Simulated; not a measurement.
# O4Sm2SKEr, a composed functional: a self-consistent calculation at fixed positions

Program: an electronic-structure code (development build), plane waves with its own PAW datasets. The cell is a stack of two films. It was generated, and needn't be a real material.

## Input

Lengths are in Å, energies in eV and positions fractional. Keys for the starting density, mixing and convergence are left out.

```yaml
crystal:
  lattice:
    - [6.698999, -0.032735, 5.7e-05]
    - [-0.01813, 3.759512, 0.017104]
    - [5.8e-05, 0.031193, 6.770448]
  atoms:
    - { symbol: O, position: [0.730335, 0.61421, 0.466979] }
    - { symbol: O, position: [0.463273, 0.110941, 0.286321] }
    - { symbol: Sm, position: [0.3739, 0.620031, 0.455876] }
    - { symbol: Sm, position: [0.813449, 0.116455, 0.275123] }
    - { symbol: S, position: [0.097483, 0.641309, 0.083844] }
    - { symbol: K, position: [0.36177, 0.099208, 0.82262] }
    - { symbol: O, position: [0.153552, 0.634745, 0.656539] }
    - { symbol: O, position: [0.701486, 0.10295, 0.646174] }
    - { symbol: Er, position: [0.866327, 0.577589, 0.838726] }
kpoints:
  mp_grid: { grid: [3, 5, 3], shift: [0.5, 0.5, 0.5] }
magnetization:
  spin_polarized: false
scf:
  occupations: { method: fermi_dirac, width: 0.0581 }
  lower_state_search: standard
hamiltonian:
  pseudopotentials: { kind: paw }
  xc: { exchange: r2scan, correlation: pbe }
basis:
  ecutwfc: 500
```

## Result

- Free energy: -33329.6739 eV per cell, -3703.2971 eV per atom (its zero depends on the PAW datasets)
- Energy extrapolated to zero smearing: -33329.5105 eV per cell
- Valence electrons: 93
- k-points at the start of the run: 23
- Spin: not polarised

Electrons near each atom are the smooth valence density's integral over a sphere (radii in Å: O 0.95, Sm 1.40, S 1.32, K 1.40, Er 1.40). The spheres may overlap, only waves up to 11 Å⁻¹ are summed, and the values aren't ionic charges.

| Atom | Electrons |
|---|---|
| O 1 | 5.62 |
| O 2 | 5.68 |
| Sm 3 | 13.93 |
| Sm 4 | 13.68 |
| S 5 | 5.56 |
| K 6 | 7.95 |
| O 7 | 5.74 |
| O 8 | 5.52 |
| Er 9 | 20.10 |

Long-wave Fourier components of the smooth valence density, as its integral over the cell times exp(-iG·r), in electrons:

| h k l | d, Å | Re | Im |
|---|---|---|---|
| 0 0 1 | 6.770 | -10.7 | 6.37 |
| 1 0 0 | 6.699 | 3.42 | 13.7 |
| 1 0 1 | 4.762 | 16.3 | 12.0 |
| 1 0 -1 | 4.762 | 16.2 | -5.72 |
| 0 1 0 | 3.759 | -11.0 | 8.10 |
| 0 0 2 | 3.385 | -12.9 | 18.4 |
| 2 0 0 | 3.349 | -14.3 | 27.9 |
| 0 1 1 | 3.299 | -8.71 | -17.5 |
| 1 -1 0 | 3.292 | -18.2 | -6.79 |
| 0 1 -1 | 3.274 | 10.3 | 10.6 |
| 1 1 0 | 3.265 | -6.45 | 8.40 |
| 1 0 2 | 3.021 | -14.6 | -12.3 |
| 1 0 -2 | 3.021 | 1.48 | -9.42 |
| 2 0 1 | 3.002 | 5.34 | -1.06 |

This state isn't known to be the ground state.
